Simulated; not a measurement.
# Se4Ti2, PBE: a self-consistent calculation at fixed positions

Program: an electronic-structure code (development build), plane waves with its own PAW datasets. The cell is a known structure type with other elements put in, then strained and with its atoms displaced. It was generated, and needn't be a real material.

## Input

Lengths are in Å, energies in eV and positions fractional. Keys for the starting density, mixing and convergence are left out.

```yaml
crystal:
  lattice:
    - [4.03058, 0.035541, 0.175134]
    - [0.035541, 4.012352, -0.01877]
    - [0.357836, -0.038351, 8.053369]
  atoms:
    - { symbol: Se, position: [0.998821, 0.997931, 0.015931] }
    - { symbol: Se, position: [0.473095, 0.478219, 0.004439] }
    - { symbol: Se, position: [0.510905, 0.008619, 0.639541] }
    - { symbol: Se, position: [0.01026, 0.516575, 0.37436] }
    - { symbol: Ti, position: [0.488451, 0.999849, 0.270641] }
    - { symbol: Ti, position: [0.009746, 0.509772, 0.739183] }
kpoints:
  mp_grid: { grid: [5, 5, 3], shift: [0.5, 0.0, 0.0] }
magnetization:
  spin_polarized: false
scf:
  occupations: { method: fermi_dirac }
  lower_state_search: "off"
hamiltonian:
  pseudopotentials: { kind: paw }
  xc: pbe
basis:
  ecutwfc: 420
```

## Result

- Free energy: -26878.8966 eV per cell, -4479.8161 eV per atom (its zero depends on the PAW datasets)
- Energy extrapolated to zero smearing: -26878.7762 eV per cell
- Valence electrons: 88
- k-points at the start of the run: 38
- Spin: not polarised

Electrons near each atom are the smooth valence density's integral over a sphere (radii in Å: Se 1.40, Ti 1.40). The spheres may overlap, only waves up to 11 Å⁻¹ are summed, and the values aren't ionic charges.

| Atom | Electrons |
|---|---|
| Se 1 | 14.92 |
| Se 2 | 14.91 |
| Se 3 | 14.91 |
| Se 4 | 14.91 |
| Ti 5 | 10.46 |
| Ti 6 | 10.41 |

Long-wave Fourier components of the smooth valence density, as its integral over the cell times exp(-iG·r), in electrons:

| h k l | d, Å | Re | Im |
|---|---|---|---|
| 0 0 1 | 8.030 | 7.54 | -0.97 |
| 1 0 0 | 4.018 | 0.18 | -3.16 |
| 0 0 2 | 4.015 | 5.58 | -1.97 |
| 0 1 0 | 4.012 | 0.19 | -0.36 |
| 1 0 1 | 3.727 | -1.53 | -4.25 |
| 0 1 -1 | 3.604 | -0.58 | -2.67 |
| 0 1 1 | 3.574 | 1.19 | -1.27 |
| 1 0 -1 | 3.474 | 1.14 | 0.77 |
| 1 0 2 | 2.974 | 3.10 | 16.2 |
| 1 1 0 | 2.865 | -14.1 | 6.77 |
| 0 1 -2 | 2.853 | -0.12 | 18.0 |
| 0 1 2 | 2.823 | -3.42 | -21.1 |
| 1 -1 0 | 2.813 | -13.6 | -0.48 |
| 1 1 1 | 2.747 | 33.9 | -0.66 |

This state isn't known to be the ground state.
